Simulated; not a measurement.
# Sr3Au2S7, PBE: a self-consistent calculation at fixed positions

Program: an electronic-structure code (development build), plane waves with its own PAW datasets. The cell is a known structure type with other elements put in, then strained and with its atoms displaced. It was generated, and needn't be a real material.

## Input

Lengths are in Å, energies in eV and positions fractional. Keys for the starting density, mixing and convergence are left out.

```yaml
crystal:
  lattice:
    - [-0.012148, 4.764938, -0.006694]
    - [4.808174, -0.012148, 0.003345]
    - [2.38948, 2.393471, -12.263678]
  atoms:
    - { symbol: Sr, position: [0.050491, 0.026988, 0.990882] }
    - { symbol: Sr, position: [0.157679, 0.185626, 0.632684] }
    - { symbol: Sr, position: [0.814792, 0.867332, 0.345135] }
    - { symbol: Au, position: [0.43519, 0.387808, 0.19537] }
    - { symbol: Au, position: [0.624445, 0.642528, 0.796288] }
    - { symbol: S, position: [0.897801, 0.411574, 0.203128] }
    - { symbol: S, position: [0.384256, 0.87022, 0.199612] }
    - { symbol: S, position: [0.073288, 0.565862, 0.806092] }
    - { symbol: S, position: [0.573421, 0.049705, 0.817053] }
    - { symbol: S, position: [0.324379, 0.319875, 0.390383] }
    - { symbol: S, position: [0.715189, 0.706503, 0.597895] }
    - { symbol: S, position: [0.490243, 0.49365, 0.983895] }
kpoints:
  mp_grid: { grid: [4, 4, 2], shift: [0.5, 0.0, 0.0] }
magnetization:
  spin_polarized: false
scf:
  occupations: { method: fermi_dirac }
  lower_state_search: "off"
hamiltonian:
  pseudopotentials: { kind: paw }
  xc: pbe
basis:
  ecutwfc: 420
```

## Result

- Free energy: -43253.0454 eV per cell, -3604.4204 eV per atom (its zero depends on the PAW datasets)
- Energy extrapolated to zero smearing: -43252.9400 eV per cell
- Valence electrons: 110
- k-points at the start of the run: 16
- Spin: not polarised

Electrons near each atom are the smooth valence density's integral over a sphere (radii in Å: Sr 1.40, Au 1.40, S 1.32). The spheres may overlap, only waves up to 11 Å⁻¹ are summed, and the values aren't ionic charges.

| Atom | Electrons |
|---|---|
| Sr 1 | 7.95 |
| Sr 2 | 7.94 |
| Sr 3 | 8.02 |
| Au 4 | 18.12 |
| Au 5 | 18.45 |
| S 6 | 5.51 |
| S 7 | 5.42 |
| S 8 | 5.50 |
| S 9 | 5.76 |
| S 10 | 5.27 |
| S 11 | 5.27 |
| S 12 | 5.36 |

Long-wave Fourier components of the smooth valence density, as its integral over the cell times exp(-iG·r), in electrons:

| h k l | d, Å | Re | Im |
|---|---|---|---|
| 0 0 1 | 12.262 | 13.6 | -0.09 |
| 0 0 2 | 6.131 | -30.3 | 1.44 |
| 0 1 0 | 4.720 | -15.0 | 1.01 |
| 0 1 1 | 4.717 | -22.4 | 1.22 |
| 1 0 1 | 4.680 | -19.1 | 2.23 |
| 1 0 0 | 4.675 | -18.8 | 2.93 |
| 0 1 -1 | 4.147 | 9.76 | -1.05 |
| 0 1 2 | 4.142 | 2.27 | -1.38 |
| 1 0 2 | 4.122 | 5.52 | -6.67 |
| 1 0 -1 | 4.112 | 3.71 | -5.04 |
| 0 0 3 | 4.087 | -12.6 | 4.77 |
| 0 1 -2 | 3.436 | 27.8 | -7.41 |
| 0 1 3 | 3.431 | 29.8 | -1.95 |
| 1 0 3 | 3.422 | 29.1 | -2.27 |

This state isn't known to be the ground state.
